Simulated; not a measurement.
# Mo6Zr2, r2SCAN with spin-orbit coupling: a self-consistent calculation at fixed positions

Program: an electronic-structure code (development build), plane waves with its own PAW datasets. The cell matches entry 1523052 of the Crystallography Open Database, at 1.033 times its volume per atom.

## Input

Lengths are in Å, energies in eV and positions fractional. Keys for the starting density, mixing and convergence are left out.

```yaml
crystal:
  lattice:
    - [4.995639, 0.0, 0.0]
    - [0.0, 4.995639, 0.0]
    - [0.0, 0.0, 4.995639]
  atoms:
    - { symbol: Mo, position: [0.25, 0.0, 0.5], spin: 2, spin_axis: [0.0, 0.0, 1.0] }
    - { symbol: Mo, position: [0.5, 0.75, 0.0], spin: 2, spin_axis: [0.0, 0.0, 1.0] }
    - { symbol: Mo, position: [0.75, 0.0, 0.5], spin: 2, spin_axis: [0.0, 0.0, 1.0] }
    - { symbol: Mo, position: [0.5, 0.25, 0.0], spin: 2, spin_axis: [0.0, 0.0, 1.0] }
    - { symbol: Mo, position: [0.0, 0.5, 0.75], spin: 2, spin_axis: [0.0, 0.0, 1.0] }
    - { symbol: Mo, position: [0.0, 0.5, 0.25], spin: 2, spin_axis: [0.0, 0.0, 1.0] }
    - { symbol: Zr, position: [0.0, 0.0, 0.0] }
    - { symbol: Zr, position: [0.5, 0.5, 0.5] }
kpoints:
  mp_grid: { grid: [4, 4, 4], shift: [0.0, 0.0, 0.0] }
magnetization:
  noncollinear: true
  spin_orbit: true
scf:
  occupations: { method: fermi_dirac }
hamiltonian:
  pseudopotentials: { kind: paw_fr }
  xc: r2scan
basis:
  ecutwfc: 500
```

## Result

- Free energy: -38148.2631 eV per cell, -4768.5329 eV per atom (its zero depends on the PAW datasets)
- Energy extrapolated to zero smearing: -38148.1686 eV per cell
- Valence electrons: 108
- k-points at the start of the run: 18
- Spin: spinor wavefunctions, with every site's spin moment under 0.01 μB

Electrons near each atom are the smooth valence density's integral over a sphere (radii in Å: Mo 1.40, Zr 1.40). The spheres may overlap, only waves up to 11 Å⁻¹ are summed, and the values aren't ionic charges.

| Atom | Electrons |
|---|---|
| Mo 1 | 13.02 |
| Mo 2 | 13.02 |
| Mo 3 | 13.02 |
| Mo 4 | 13.02 |
| Mo 5 | 13.02 |
| Mo 6 | 13.02 |
| Zr 7 | 10.64 |
| Zr 8 | 10.64 |

Long-wave Fourier components of the smooth valence density, as its integral over the cell times exp(-iG·r), in electrons:

| h k l | d, Å | Re | Im |
|---|---|---|---|
| 0 1 1 | 3.533 | -3.81 | 0.00 |
| 0 1 -1 | 3.533 | -3.81 | 0.00 |
| 1 0 1 | 3.533 | -3.81 | 0.00 |
| 1 0 -1 | 3.533 | -3.81 | 0.00 |
| 1 1 0 | 3.533 | -3.81 | 0.00 |
| 1 -1 0 | 3.533 | -3.81 | 0.00 |
| 0 0 2 | 2.498 | 21.7 | 0.00 |
| 0 2 0 | 2.498 | 21.7 | 0.00 |
| 2 0 0 | 2.498 | 21.7 | 0.00 |
| 0 1 2 | 2.234 | 20.9 | 0.00 |
| 0 1 -2 | 2.234 | 20.9 | 0.00 |
| 0 2 1 | 2.234 | -20.9 | 0.00 |
| 0 2 -1 | 2.234 | -20.9 | 0.00 |
| 1 0 2 | 2.234 | -20.9 | 0.00 |

This state isn't known to be the ground state.
